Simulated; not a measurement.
# O8Cs4W2, PBE: a self-consistent calculation at fixed positions

Program: an electronic-structure code (development build), plane waves with its own PAW datasets. The cell is disordered. It was generated, and needn't be a real material.

## Input

Lengths are in Å, energies in eV and positions fractional. Keys for the starting density, mixing and convergence are left out.

```yaml
crystal:
  lattice:
    - [7.372841, -1.167169, 0.694573]
    - [-0.189213, 5.27873, 0.291165]
    - [-0.252068, -0.245402, 7.795569]
  atoms:
    - { symbol: O, position: [0.832596, 0.668675, 0.163565] }
    - { symbol: O, position: [0.174014, 0.088989, 0.96331] }
    - { symbol: Cs, position: [0.879782, 0.148589, 0.312438] }
    - { symbol: Cs, position: [0.978445, 0.471023, 0.869536] }
    - { symbol: O, position: [0.048976, 0.802495, 0.554073] }
    - { symbol: O, position: [0.432372, 0.43414, 0.963197] }
    - { symbol: O, position: [0.639376, 0.273617, 0.073155] }
    - { symbol: O, position: [0.009159, 0.679909, 0.301486] }
    - { symbol: O, position: [0.034089, 0.986514, 0.737246] }
    - { symbol: O, position: [0.383509, 0.86974, 0.752073] }
    - { symbol: W, position: [0.690076, 0.885279, 0.848561] }
    - { symbol: W, position: [0.745853, 0.608548, 0.544254] }
    - { symbol: Cs, position: [0.322855, 0.289202, 0.538285] }
    - { symbol: Cs, position: [0.372473, 0.829553, 0.176663] }
kpoints:
  mp_grid: { grid: [3, 4, 3], shift: [0.0, 0.0, 0.5] }
magnetization:
  spin_polarized: false
scf:
  occupations: { method: fermi_dirac }
  lower_state_search: "off"
hamiltonian:
  pseudopotentials: { kind: paw }
  xc: pbe
basis:
  ecutwfc: 420
```

## Result

- Free energy: -47963.2819 eV per cell, -3425.9487 eV per atom (its zero depends on the PAW datasets)
- Energy extrapolated to zero smearing: -47963.0095 eV per cell
- Valence electrons: 112
- k-points at the start of the run: 19
- Spin: not polarised

Electrons near each atom are the smooth valence density's integral over a sphere (radii in Å: O 0.95, Cs 1.40, W 1.40). The spheres may overlap, only waves up to 11 Å⁻¹ are summed, and the values aren't ionic charges.

| Atom | Electrons |
|---|---|
| O 1 | 5.34 |
| O 2 | 5.26 |
| Cs 3 | 6.74 |
| Cs 4 | 6.75 |
| O 5 | 5.38 |
| O 6 | 5.20 |
| O 7 | 5.30 |
| O 8 | 5.38 |
| O 9 | 5.34 |
| O 10 | 5.29 |
| W 11 | 11.68 |
| W 12 | 11.90 |
| Cs 13 | 6.69 |
| Cs 14 | 6.73 |

Long-wave Fourier components of the smooth valence density, as its integral over the cell times exp(-iG·r), in electrons:

| h k l | d, Å | Re | Im |
|---|---|---|---|
| 0 0 1 | 7.781 | 5.55 | 10.5 |
| 1 0 0 | 7.348 | 8.49 | 12.7 |
| 1 0 1 | 5.544 | -8.37 | -5.02 |
| 0 1 0 | 5.195 | 3.58 | 16.4 |
| 1 0 -1 | 5.161 | -12.3 | 2.01 |
| 1 -1 0 | 4.675 | 10.4 | -14.5 |
| 0 1 1 | 4.398 | 1.90 | 0.88 |
| 0 1 -1 | 4.247 | 9.13 | -16.6 |
| 1 -1 1 | 4.028 | -11.8 | 19.7 |
| 1 -1 -1 | 3.987 | 0.34 | -0.25 |
| 1 1 0 | 3.910 | -7.53 | -2.59 |
| 0 0 2 | 3.891 | 1.80 | 0.81 |
| 2 0 0 | 3.674 | -2.83 | 4.95 |
| 1 1 1 | 3.591 | 6.40 | -6.09 |

This state isn't known to be the ground state.
